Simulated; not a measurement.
# Si2Cu2Er2, PBE: a self-consistent calculation at fixed positions

Program: an electronic-structure code (development build), plane waves with its own PAW datasets. The cell is strained, with displaced atoms. It was generated, and needn't be a real material.

## Input

Lengths are in Å, energies in eV and positions fractional. Keys for the starting density, mixing and convergence are left out.

```yaml
crystal:
  lattice:
    - [4.221781, 0.020405, -0.057808]
    - [-2.09322, 3.679663, 0.011848]
    - [-0.10219, -0.034814, 7.340703]
  atoms:
    - { symbol: Si, position: [0.305536, 0.638014, 0.728881] }
    - { symbol: Si, position: [0.655972, 0.375352, 0.265278] }
    - { symbol: Cu, position: [0.356817, 0.676299, 0.251415] }
    - { symbol: Cu, position: [0.669395, 0.334993, 0.736058] }
    - { symbol: Er, position: [0.033178, 0.971803, 0.015346] }
    - { symbol: Er, position: [0.989764, 0.019384, 0.525892] }
kpoints:
  mp_grid: { grid: [5, 5, 3], shift: [0.0, 0.5, 0.0] }
magnetization:
  spin_polarized: false
scf:
  occupations: { method: fermi_dirac }
  lower_state_search: "off"
hamiltonian:
  pseudopotentials: { kind: paw }
  xc: pbe
basis:
  ecutwfc: 420
```

## Result

- Free energy: -38696.7696 eV per cell, -6449.4616 eV per atom (its zero depends on the PAW datasets)
- Energy extrapolated to zero smearing: -38696.2007 eV per cell
- Valence electrons: 90
- k-points at the start of the run: 38
- Spin: not polarised

Electrons near each atom are the smooth valence density's integral over a sphere (radii in Å: Si 1.40, Cu 1.40, Er 1.40). The spheres may overlap, only waves up to 11 Å⁻¹ are summed, and the values aren't ionic charges.

| Atom | Electrons |
|---|---|
| Si 1 | 3.44 |
| Si 2 | 3.45 |
| Cu 3 | 18.72 |
| Cu 4 | 18.72 |
| Er 5 | 19.98 |
| Er 6 | 20.07 |

Long-wave Fourier components of the smooth valence density, as its integral over the cell times exp(-iG·r), in electrons:

| h k l | d, Å | Re | Im |
|---|---|---|---|
| 0 0 1 | 7.338 | -2.35 | 1.25 |
| 0 1 0 | 3.690 | 14.8 | 1.53 |
| 1 0 0 | 3.679 | 13.2 | -1.10 |
| 0 0 2 | 3.669 | -3.25 | -11.0 |
| 1 -1 0 | 3.649 | 15.3 | -2.63 |
| 1 0 -1 | 3.327 | 23.8 | -8.65 |
| 0 1 -1 | 3.309 | -24.2 | 5.33 |
| 1 -1 -1 | 3.293 | -23.0 | -6.98 |
| 0 1 1 | 3.284 | 26.0 | 5.69 |
| 1 0 1 | 3.252 | -22.3 | -1.64 |
| 1 -1 1 | 3.242 | 23.2 | -8.11 |
| 1 0 -2 | 2.636 | 39.1 | 2.84 |
| 0 1 -2 | 2.614 | 40.9 | 5.62 |
| 1 -1 -2 | 2.613 | 39.3 | 2.10 |

This state isn't known to be the ground state.
